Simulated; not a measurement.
# GeI2Se2Lu2, r2SCAN: a self-consistent calculation at fixed positions

Program: an electronic-structure code (development build), plane waves with its own PAW datasets. The cell is a stack of two films. It was generated, and needn't be a real material.

## Input

Lengths are in Å, energies in eV and positions fractional. Keys for the starting density, mixing and convergence are left out.

```yaml
crystal:
  lattice:
    - [6.047256, -0.011898, -0.055417]
    - [0.007831, -3.939704, -0.027008]
    - [-0.077256, 0.057209, 8.395243]
  atoms:
    - { symbol: Ge, position: [0.944843, 0.674963, 0.146528] }
    - { symbol: I, position: [0.194643, 0.157968, 0.301173] }
    - { symbol: I, position: [0.69323, 0.178565, 0.323159] }
    - { symbol: Se, position: [0.057516, 0.120651, 0.595156] }
    - { symbol: Se, position: [0.583351, 0.539928, 0.836233] }
    - { symbol: Lu, position: [0.520961, 0.045629, 0.609255] }
    - { symbol: Lu, position: [0.075009, 0.535286, 0.852724] }
kpoints:
  mp_grid: { grid: [3, 5, 2], shift: [0.5, 0.5, 0.5] }
magnetization:
  spin_polarized: false
scf:
  occupations: { method: gaussian, width: 0.0653 }
  lower_state_search: "off"
hamiltonian:
  pseudopotentials: { kind: paw }
  xc: r2scan
basis:
  ecutwfc: 500
```

## Result

- Free energy: -59804.3242 eV per cell, -8543.4749 eV per atom (its zero depends on the PAW datasets)
- Energy extrapolated to zero smearing: -59804.3182 eV per cell
- Valence electrons: 130
- k-points at the start of the run: 15
- Spin: not polarised

Electrons near each atom are the smooth valence density's integral over a sphere (radii in Å: Ge 1.40, I 1.40, Se 1.40, Lu 1.40). The spheres may overlap, only waves up to 11 Å⁻¹ are summed, and the values aren't ionic charges.

| Atom | Electrons |
|---|---|
| Ge 1 | 12.86 |
| I 2 | 15.21 |
| I 3 | 15.26 |
| Se 4 | 15.20 |
| Se 5 | 15.12 |
| Lu 6 | 22.88 |
| Lu 7 | 22.79 |

Long-wave Fourier components of the smooth valence density, as its integral over the cell times exp(-iG·r), in electrons:

| h k l | d, Å | Re | Im |
|---|---|---|---|
| 0 0 1 | 8.394 | -12.7 | 15.6 |
| 1 0 0 | 6.046 | 10.4 | -0.78 |
| 1 0 -1 | 4.949 | 12.9 | 10.6 |
| 1 0 1 | 4.864 | 23.4 | -9.69 |
| 0 0 2 | 4.197 | -23.9 | 5.84 |
| 0 1 0 | 3.939 | 3.72 | -18.4 |
| 0 1 -1 | 3.585 | -36.6 | 43.4 |
| 0 1 1 | 3.548 | -53.8 | 13.5 |
| 1 0 -2 | 3.478 | -4.88 | -4.34 |
| 1 0 2 | 3.418 | -0.04 | 3.66 |
| 1 1 0 | 3.306 | -23.5 | 6.55 |
| 1 -1 0 | 3.295 | -15.1 | -8.68 |
| 1 1 -1 | 3.099 | -4.38 | 14.9 |
| 1 -1 1 | 3.069 | -9.84 | -14.6 |

This state isn't known to be the ground state.
